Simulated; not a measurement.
# H6Er2Pt6, PBE: a self-consistent calculation at fixed positions

Program: an electronic-structure code (development build), plane waves with its own PAW datasets. The cell is a known structure type with other elements put in, then strained and with its atoms displaced. It was generated, and needn't be a real material.

## Input

Lengths are in Å, energies in eV and positions fractional. Keys for the starting density, mixing and convergence are left out.

```yaml
crystal:
  lattice:
    - [6.9934, -0.064952, -0.049425]
    - [-3.55295, 5.807155, 0.092168]
    - [-0.027923, 0.044005, 3.974617]
  atoms:
    - { symbol: H, position: [0.227771, 0.137349, 0.250665] }
    - { symbol: H, position: [0.088326, 0.228692, 0.744622] }
    - { symbol: H, position: [0.858059, 0.085542, 0.256153] }
    - { symbol: H, position: [0.771206, 0.859875, 0.756341] }
    - { symbol: H, position: [0.9117, 0.76956, 0.253299] }
    - { symbol: H, position: [0.142175, 0.911791, 0.753998] }
    - { symbol: Er, position: [0.329237, 0.667967, 0.25503] }
    - { symbol: Er, position: [0.665765, 0.334289, 0.745028] }
    - { symbol: Pt, position: [0.395946, 0.309887, 0.254311] }
    - { symbol: Pt, position: [0.088121, 0.398365, 0.753814] }
    - { symbol: Pt, position: [0.688787, 0.082846, 0.246635] }
    - { symbol: Pt, position: [0.607378, 0.694535, 0.74799] }
    - { symbol: Pt, position: [0.916875, 0.607853, 0.243595] }
    - { symbol: Pt, position: [0.302282, 0.914379, 0.749984] }
kpoints:
  mp_grid: { grid: [3, 3, 5], shift: [0.0, 0.0, 0.5] }
magnetization:
  spin_polarized: false
scf:
  occupations: { method: fermi_dirac }
  lower_state_search: "off"
hamiltonian:
  pseudopotentials: { kind: paw }
  xc: pbe
basis:
  ecutwfc: 420
```

## Result

- Free energy: -99381.6237 eV per cell, -7098.6874 eV per atom (its zero depends on the PAW datasets)
- Energy extrapolated to zero smearing: -99381.0743 eV per cell
- Valence electrons: 158
- k-points at the start of the run: 23
- Spin: not polarised

Electrons near each atom are the smooth valence density's integral over a sphere (radii in Å: H 0.66, Er 1.40, Pt 1.40). The spheres may overlap, only waves up to 11 Å⁻¹ are summed, and the values aren't ionic charges.

| Atom | Electrons |
|---|---|
| H 1 | 1.51 |
| H 2 | 1.44 |
| H 3 | 1.38 |
| H 4 | 1.65 |
| H 5 | 1.57 |
| H 6 | 1.62 |
| Er 7 | 20.71 |
| Er 8 | 20.68 |
| Pt 9 | 17.58 |
| Pt 10 | 17.60 |
| Pt 11 | 17.58 |
| Pt 12 | 17.60 |
| Pt 13 | 17.63 |
| Pt 14 | 17.64 |

Long-wave Fourier components of the smooth valence density, as its integral over the cell times exp(-iG·r), in electrons:

| h k l | d, Å | Re | Im |
|---|---|---|---|
| 1 -1 0 | 6.031 | -25.9 | -0.89 |
| 1 0 0 | 5.932 | -24.8 | -0.77 |
| 0 1 0 | 5.773 | -25.1 | 1.03 |
| 0 0 1 | 3.974 | -0.49 | 0.01 |
| 2 -1 0 | 3.496 | 3.23 | 0.98 |
| 1 -2 0 | 3.399 | 4.95 | 0.61 |
| 1 -1 -1 | 3.355 | -7.28 | -0.74 |
| 1 1 0 | 3.345 | 4.21 | 1.43 |
| 0 1 1 | 3.308 | 7.13 | -0.06 |
| 1 0 -1 | 3.301 | 8.21 | 0.27 |
| 1 0 1 | 3.301 | -5.49 | 0.59 |
| 1 -1 1 | 3.283 | 6.53 | 0.80 |
| 0 1 -1 | 3.239 | -6.56 | 0.49 |
| 2 -2 0 | 3.016 | -16.9 | -0.50 |

This state isn't known to be the ground state.
